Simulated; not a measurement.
# SBiAu4, PBE: a self-consistent calculation at fixed positions

Program: an electronic-structure code (development build), plane waves with its own PAW datasets. The cell is a crystal's, with a point defect. It was generated, and needn't be a real material.

## Input

Lengths are in Å, energies in eV and positions fractional. Keys for the starting density, mixing and convergence are left out.

```yaml
crystal:
  lattice:
    - [0.002775, 3.811633, 3.877181]
    - [3.949319, -0.104557, 3.984513]
    - [3.810211, 3.779857, 0.034551]
  atoms:
    - { symbol: S, position: [0.005643, 0.998217, 0.966986] }
    - { symbol: Bi, position: [0.284503, 0.21785, 0.207755] }
    - { symbol: Au, position: [0.607295, 0.590946, 0.616646] }
    - { symbol: Au, position: [0.100652, 0.578885, 0.67832] }
    - { symbol: Au, position: [0.590573, 0.684858, 0.123415] }
    - { symbol: Au, position: [0.589515, 0.095781, 0.623478] }
kpoints:
  mp_grid: { grid: [4, 4, 4], shift: [0.5, 0.0, 0.0] }
magnetization:
  spin_polarized: false
scf:
  occupations: { method: fermi_dirac }
  lower_state_search: "off"
hamiltonian:
  pseudopotentials: { kind: paw }
  xc: pbe
basis:
  ecutwfc: 420
```

## Result

- Free energy: -65893.8236 eV per cell, -10982.3039 eV per atom (its zero depends on the PAW datasets)
- Energy extrapolated to zero smearing: -65893.7925 eV per cell
- Valence electrons: 97
- k-points at the start of the run: 32
- Spin: not polarised

Electrons near each atom are the smooth valence density's integral over a sphere (radii in Å: S 1.32, Bi 1.40, Au 1.40). The spheres may overlap, only waves up to 11 Å⁻¹ are summed, and the values aren't ionic charges.

| Atom | Electrons |
|---|---|
| S 1 | 5.02 |
| Bi 2 | 12.69 |
| Au 3 | 18.00 |
| Au 4 | 17.96 |
| Au 5 | 18.09 |
| Au 6 | 17.95 |

Long-wave Fourier components of the smooth valence density, as its integral over the cell times exp(-iG·r), in electrons:

| h k l | d, Å | Re | Im |
|---|---|---|---|
| 0 1 0 | 4.615 | -13.3 | 10.2 |
| 1 1 1 | 4.451 | -19.6 | -9.69 |
| 1 0 0 | 4.450 | -23.2 | 5.98 |
| 0 0 1 | 4.400 | -10.8 | 14.0 |
| 1 1 0 | 3.911 | -15.5 | -1.52 |
| 0 1 1 | 3.875 | 0.23 | -4.32 |
| 1 0 1 | 3.846 | -1.25 | 0.13 |
| 1 2 1 | 2.803 | 10.2 | -10.0 |
| 1 -1 0 | 2.778 | 6.92 | 3.03 |
| 0 1 -1 | 2.767 | 8.00 | 9.42 |
| 2 1 1 | 2.718 | 8.59 | -0.15 |
| 1 0 -1 | 2.704 | 9.40 | -7.98 |
| 1 1 2 | 2.683 | 7.70 | 3.17 |
| 1 2 0 | 2.396 | 12.9 | 16.8 |

This state isn't known to be the ground state.
